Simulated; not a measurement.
# LaMo2B2, a composed functional: a self-consistent calculation at fixed positions

Program: an electronic-structure code (development build), plane waves with its own PAW datasets. The cell is a known structure type with other elements put in, at an estimated volume. It was generated, and needn't be a real material.

## Input

Lengths are in Å, energies in eV and positions fractional. Keys for the starting density, mixing and convergence are left out.

```yaml
crystal:
  lattice:
    - [0.0, 3.772801, 0.0]
    - [3.772801, 0.0, 0.0]
    - [1.886401, 1.886401, -5.329319]
  atoms:
    - { symbol: La, position: [0.0, 0.0, 0.0] }
    - { symbol: Mo, position: [0.75, 0.25, 0.5] }
    - { symbol: Mo, position: [0.25, 0.75, 0.5] }
    - { symbol: B, position: [0.375, 0.375, 0.25] }
    - { symbol: B, position: [0.625, 0.625, 0.75] }
kpoints:
  mp_grid: { grid: [5, 5, 4], shift: [0.0, 0.0, 0.0] }
magnetization:
  spin_polarized: false
scf:
  occupations: { method: cold, width: 0.1874 }
  lower_state_search: "off"
hamiltonian:
  pseudopotentials: { kind: paw }
  xc: { exchange: pbe, correlation: lda }
basis:
  ecutwfc: 420
```

## Result

- Free energy: -16639.5397 eV per cell, -3327.9079 eV per atom (its zero depends on the PAW datasets)
- Energy extrapolated to zero smearing: -16639.5372 eV per cell
- Valence electrons: 45
- k-points at the start of the run: 33
- Spin: not polarised

Electrons near each atom are the smooth valence density's integral over a sphere (radii in Å: La 1.40, Mo 1.40, B 1.15). The spheres may overlap, only waves up to 11 Å⁻¹ are summed, and the values aren't ionic charges.

| Atom | Electrons |
|---|---|
| La 1 | 8.34 |
| Mo 2 | 13.03 |
| Mo 3 | 13.03 |
| B 4 | 2.89 |
| B 5 | 2.89 |

Long-wave Fourier components of the smooth valence density, as its integral over the cell times exp(-iG·r), in electrons:

| h k l | d, Å | Re | Im |
|---|---|---|---|
| 0 0 1 | 5.329 | -15.1 | 0.00 |
| 0 1 1 | 3.557 | 2.66 | 0.00 |
| 1 0 1 | 3.557 | 2.66 | 0.00 |
| 0 1 0 | 3.557 | 2.66 | 0.00 |
| 1 0 0 | 3.557 | 2.66 | 0.00 |
| 1 1 1 | 2.668 | -7.97 | 0.00 |
| 1 -1 0 | 2.668 | -7.97 | 0.00 |
| 0 0 2 | 2.665 | 14.2 | 0.00 |
| 0 1 2 | 2.587 | 4.62 | 0.00 |
| 1 0 2 | 2.587 | 4.62 | 0.00 |
| 0 1 -1 | 2.587 | 4.62 | 0.00 |
| 1 0 -1 | 2.587 | 4.62 | 0.00 |
| 1 -1 1 | 2.386 | 14.2 | 0.00 |
| 1 -1 -1 | 2.386 | 14.2 | 0.00 |

This state isn't known to be the ground state.
